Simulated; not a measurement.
# Be7B2, r2SCAN: a self-consistent calculation at fixed positions

Program: an electronic-structure code (development build), plane waves with its own PAW datasets. The cell is a crystal's, with a point defect. It was generated, and needn't be a real material.

## Input

Lengths are in Å, energies in eV and positions fractional. Keys for the starting density, mixing and convergence are left out.

```yaml
crystal:
  lattice:
    - [3.357898, 0.008547, 0.002879]
    - [0.008547, 3.347993, -0.000242]
    - [0.006025, -0.000507, 7.043412]
  atoms:
    - { symbol: Be, position: [0.997765, 0.041716, 0.993885] }
    - { symbol: Be, position: [0.504146, 0.535852, 0.994606] }
    - { symbol: Be, position: [0.498434, 0.999337, 0.516821] }
    - { symbol: B, position: [0.014345, 0.493088, 0.174347] }
    - { symbol: B, position: [0.509926, 0.021228, 0.84671] }
    - { symbol: Be, position: [0.989071, 0.021782, 0.307935] }
    - { symbol: Be, position: [0.491724, 0.449614, 0.304312] }
    - { symbol: Be, position: [0.493318, 0.478621, 0.731221] }
    - { symbol: Be, position: [0.996821, 0.988858, 0.719897] }
kpoints:
  mp_grid: { grid: [5, 5, 3], shift: [0.5, 0.5, 0.0] }
magnetization:
  spin_polarized: false
scf:
  occupations: { method: gaussian, width: 0.0386 }
  lower_state_search: "off"
hamiltonian:
  pseudopotentials: { kind: paw }
  xc: r2scan
basis:
  ecutwfc: 500
```

## Result

- Free energy: -964.2477 eV per cell, -107.1386 eV per atom (its zero depends on the PAW datasets)
- Energy extrapolated to zero smearing: -964.2467 eV per cell
- Valence electrons: 20
- k-points at the start of the run: 38
- Spin: not polarised

Electrons near each atom are the smooth valence density's integral over a sphere (radii in Å: Be 1.31, B 1.15). The spheres may overlap, only waves up to 11 Å⁻¹ are summed, and the values aren't ionic charges.

| Atom | Electrons |
|---|---|
| Be 1 | 2.53 |
| Be 2 | 2.56 |
| Be 3 | 2.07 |
| B 4 | 3.13 |
| B 5 | 3.36 |
| Be 6 | 2.35 |
| Be 7 | 2.36 |
| Be 8 | 2.57 |
| Be 9 | 2.44 |

Long-wave Fourier components of the smooth valence density, as its integral over the cell times exp(-iG·r), in electrons:

| h k l | d, Å | Re | Im |
|---|---|---|---|
| 0 0 1 | 7.043 | 2.71 | 0.19 |
| 0 0 2 | 3.522 | -2.08 | 0.78 |
| 1 0 0 | 3.358 | -0.75 | -0.03 |
| 0 1 0 | 3.348 | 0.74 | -0.81 |
| 1 0 1 | 3.033 | 0.12 | -2.67 |
| 1 0 -1 | 3.029 | 0.51 | 2.70 |
| 0 1 -1 | 3.024 | -0.34 | -2.68 |
| 0 1 1 | 3.024 | -0.60 | 2.57 |
| 1 0 2 | 2.432 | -0.52 | -1.67 |
| 1 0 -2 | 2.428 | -0.21 | 1.77 |
| 0 1 -2 | 2.427 | 0.21 | -1.42 |
| 0 1 2 | 2.426 | 0.59 | 1.89 |
| 1 1 0 | 2.377 | -0.57 | 0.28 |
| 1 -1 0 | 2.365 | -0.58 | 0.15 |

This state isn't known to be the ground state.
